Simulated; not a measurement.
# Ge4Ir4Lu4, a composed functional: a self-consistent calculation at fixed positions

Program: an electronic-structure code (development build), plane waves with its own PAW datasets. The cell is a known structure type with other elements put in, then strained and with its atoms displaced. It was generated, and needn't be a real material.

## Input

Lengths are in Å, energies in eV and positions fractional. Keys for the starting density, mixing and convergence are left out.

```yaml
crystal:
  lattice:
    - [6.677743, 0.101382, -0.026611]
    - [0.063454, 4.356997, 0.041762]
    - [-0.029602, 0.074222, 7.844126]
  atoms:
    - { symbol: Ge, position: [0.782785, 0.23234, 0.605722] }
    - { symbol: Ge, position: [0.712295, 0.789745, 0.098608] }
    - { symbol: Ge, position: [0.294992, 0.282698, 0.921202] }
    - { symbol: Ge, position: [0.193176, 0.73429, 0.416583] }
    - { symbol: Ir, position: [0.158652, 0.222929, 0.558582] }
    - { symbol: Ir, position: [0.363629, 0.762923, 0.050561] }
    - { symbol: Ir, position: [0.670003, 0.26361, 0.925881] }
    - { symbol: Ir, position: [0.837606, 0.720729, 0.47021] }
    - { symbol: Lu, position: [0.513571, 0.275154, 0.277076] }
    - { symbol: Lu, position: [0.992151, 0.734214, 0.806799] }
    - { symbol: Lu, position: [0.995319, 0.19659, 0.193735] }
    - { symbol: Lu, position: [0.51257, 0.698023, 0.704262] }
kpoints:
  mp_grid: { grid: [3, 4, 3], shift: [0.0, 0.0, 0.5] }
magnetization:
  spin_polarized: false
scf:
  occupations: { method: fermi_dirac }
  lower_state_search: "off"
hamiltonian:
  pseudopotentials: { kind: paw }
  xc:
    exchange: { pbe: { weight: 1.0, kappa: 0.941, mu: 0.1512 } }
    correlation: pbe
basis:
  ecutwfc: 420
```

## Result

- Free energy: -122937.5275 eV per cell, -10244.7940 eV per atom (its zero depends on the PAW datasets)
- Energy extrapolated to zero smearing: -122937.4575 eV per cell
- Valence electrons: 224
- k-points at the start of the run: 19
- Spin: not polarised

Electrons near each atom are the smooth valence density's integral over a sphere (radii in Å: Ge 1.40, Ir 1.40, Lu 1.40). The spheres may overlap, only waves up to 11 Å⁻¹ are summed, and the values aren't ionic charges.

| Atom | Electrons |
|---|---|
| Ge 1 | 13.41 |
| Ge 2 | 13.39 |
| Ge 3 | 13.33 |
| Ge 4 | 13.30 |
| Ir 5 | 16.00 |
| Ir 6 | 16.15 |
| Ir 7 | 16.13 |
| Ir 8 | 16.12 |
| Lu 9 | 22.89 |
| Lu 10 | 22.91 |
| Lu 11 | 22.88 |
| Lu 12 | 23.00 |

Long-wave Fourier components of the smooth valence density, as its integral over the cell times exp(-iG·r), in electrons:

| h k l | d, Å | Re | Im |
|---|---|---|---|
| 0 0 1 | 7.843 | 5.06 | 4.39 |
| 1 0 0 | 6.675 | -0.45 | 8.24 |
| 1 0 -1 | 5.104 | -12.1 | -1.38 |
| 1 0 1 | 5.063 | -18.4 | 0.98 |
| 0 1 0 | 4.355 | -4.66 | 0.15 |
| 0 0 2 | 3.921 | -9.05 | -7.62 |
| 0 1 1 | 3.839 | -28.4 | -14.9 |
| 0 1 -1 | 3.777 | 36.8 | 8.63 |
| 1 1 0 | 3.698 | 12.7 | 2.45 |
| 1 -1 0 | 3.599 | 13.5 | -0.41 |
| 1 0 -2 | 3.393 | -7.91 | -10.4 |
| 1 0 2 | 3.369 | 19.1 | -4.38 |
| 1 1 1 | 3.360 | 2.28 | -0.99 |
| 2 0 0 | 3.338 | 20.3 | -3.48 |

This state isn't known to be the ground state.
